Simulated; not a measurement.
# YGe2Co2, HSE06: a self-consistent calculation at fixed positions

Program: an electronic-structure code (development build), plane waves with its own PAW datasets. The cell is a known structure type with other elements put in, at an estimated volume. It was generated, and needn't be a real material.

## Input

Lengths are in Å, energies in eV and positions fractional. Keys for the starting density, mixing and convergence are left out.

```yaml
crystal:
  lattice:
    - [0.0, 4.010299, 0.0]
    - [4.010299, 0.0, 0.0]
    - [2.005149, 2.005149, -5.078966]
  atoms:
    - { symbol: "Y", position: [0.0, 0.0, 0.0] }
    - { symbol: Ge, position: [0.3728, 0.3728, 0.2544] }
    - { symbol: Ge, position: [0.6272, 0.6272, 0.7456] }
    - { symbol: Co, position: [0.75, 0.25, 0.5] }
    - { symbol: Co, position: [0.25, 0.75, 0.5] }
kpoints:
  mp_grid: { grid: [3, 3, 3], shift: [0, 0, 0] }
magnetization:
  spin_polarized: false
scf:
  occupations: { method: gaussian, width: 0.2771 }
hamiltonian:
  pseudopotentials: { kind: paw }
  xc: hse06
basis:
  ecutwfc: 420
```

## Result

The hybrid ran on the mesh above. Its free energy and density were then corrected to a 5×5×4 mesh, by adding the change that a PBE run showed between the two meshes.

- Free energy: -22693.1336 eV per cell, -4538.6267 eV per atom (its zero depends on the PAW datasets)
- Valence electrons: 73
- k-points at the start of the run: 6
- Spin: not polarised

Electrons near each atom are the smooth valence density's integral over a sphere (radii in Å: Y 1.40, Ge 1.40, Co 1.39). The spheres may overlap, only waves up to 11 Å⁻¹ are summed, and the values aren't ionic charges.

| Atom | Electrons |
|---|---|
| Y 1 | 8.79 |
| Ge 2 | 13.31 |
| Ge 3 | 13.31 |
| Co 4 | 16.87 |
| Co 5 | 16.87 |

Long-wave Fourier components of the smooth valence density, as its integral over the cell times exp(-iG·r), in electrons:

| h k l | d, Å | Re | Im |
|---|---|---|---|
| 0 0 1 | 5.079 | -23.0 | 0.00 |
| 0 1 0 | 3.730 | -8.56 | 0.00 |
| 0 1 1 | 3.730 | -8.56 | 0.00 |
| 1 0 0 | 3.730 | -8.56 | 0.00 |
| 1 0 1 | 3.730 | -8.56 | 0.00 |
| 1 1 1 | 2.836 | -1.10 | 0.00 |
| 1 -1 0 | 2.836 | -1.10 | 0.00 |
| 0 1 2 | 2.587 | 17.3 | 0.00 |
| 0 1 -1 | 2.587 | 17.3 | 0.00 |
| 1 0 2 | 2.587 | 17.3 | 0.00 |
| 1 0 -1 | 2.587 | 17.3 | 0.00 |
| 0 0 2 | 2.539 | 9.48 | 0.00 |
| 1 1 2 | 2.476 | 26.1 | 0.00 |
| 1 1 0 | 2.476 | 26.1 | 0.00 |

This state isn't known to be the ground state.
